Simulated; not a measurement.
# Tl2MnSnSb4, PBE: a self-consistent calculation at fixed positions

Program: an electronic-structure code (development build), plane waves with its own PAW datasets. The cell is a known structure type with other elements put in, at an estimated volume. It was generated, and needn't be a real material.

## Input

Lengths are in Å, energies in eV and positions fractional. Keys for the starting density, mixing and convergence are left out.

```yaml
crystal:
  lattice:
    - [-4.152097, 4.152097, 3.492453]
    - [4.152097, -4.152097, 3.492453]
    - [4.152097, 4.152097, -3.492453]
  atoms:
    - { symbol: Tl, position: [0.5, 0.0, 0.5] }
    - { symbol: Tl, position: [0.0, 0.5, 0.5] }
    - { symbol: Mn, position: [0.5, 0.5, 0.0] }
    - { symbol: Sn, position: [0.0, 0.0, 0.0] }
    - { symbol: Sb, position: [0.4262, 0.4262, 0.3588] }
    - { symbol: Sb, position: [0.5738, 0.9326, 0.0] }
    - { symbol: Sb, position: [0.0674, 0.0674, 0.6412] }
    - { symbol: Sb, position: [0.9326, 0.5738, 0.0] }
kpoints:
  mp_grid: { grid: [4, 4, 3], shift: [0.0, 0.0, 0.0] }
magnetization:
  spin_polarized: false
scf:
  occupations: { method: fermi_dirac }
  lower_state_search: "off"
hamiltonian:
  pseudopotentials: { kind: paw }
  xc: pbe
basis:
  ecutwfc: 420
```

## Result

- Free energy: -58746.0644 eV per cell, -7343.2581 eV per atom (its zero depends on the PAW datasets)
- Energy extrapolated to zero smearing: -58745.9466 eV per cell
- Valence electrons: 115
- k-points at the start of the run: 17
- Spin: not polarised

Electrons near each atom are the smooth valence density's integral over a sphere (radii in Å: Tl 1.40, Mn 1.40, Sn 1.40, Sb 1.40). The spheres may overlap, only waves up to 11 Å⁻¹ are summed, and the values aren't ionic charges.

| Atom | Electrons |
|---|---|
| Tl 1 | 11.18 |
| Tl 2 | 11.18 |
| Mn 3 | 14.13 |
| Sn 4 | 12.41 |
| Sb 5 | 13.05 |
| Sb 6 | 13.04 |
| Sb 7 | 13.05 |
| Sb 8 | 13.04 |

Long-wave Fourier components of the smooth valence density, as its integral over the cell times exp(-iG·r), in electrons:

| h k l | d, Å | Re | Im |
|---|---|---|---|
| 0 0 1 | 5.872 | 13.2 | 0.00 |
| 1 -1 0 | 5.872 | 13.2 | 0.00 |
| 0 1 0 | 5.345 | -1.33 | 0.00 |
| 0 1 -1 | 5.345 | -1.32 | 0.00 |
| 1 0 0 | 5.345 | -1.33 | 0.00 |
| 1 0 -1 | 5.345 | -1.32 | 0.00 |
| 1 -1 1 | 4.152 | 12.6 | 0.00 |
| 1 -1 -1 | 4.152 | 12.6 | 0.00 |
| 1 1 -1 | 3.493 | -3.36 | 0.00 |
| 0 1 1 | 3.279 | -2.35 | 26.6 |
| 0 1 -2 | 3.279 | -2.34 | 26.6 |
| 1 0 1 | 3.279 | -2.35 | 26.6 |
| 1 0 -2 | 3.279 | -2.34 | 26.6 |
| 1 -2 0 | 3.279 | -2.35 | 26.6 |

This state isn't known to be the ground state.
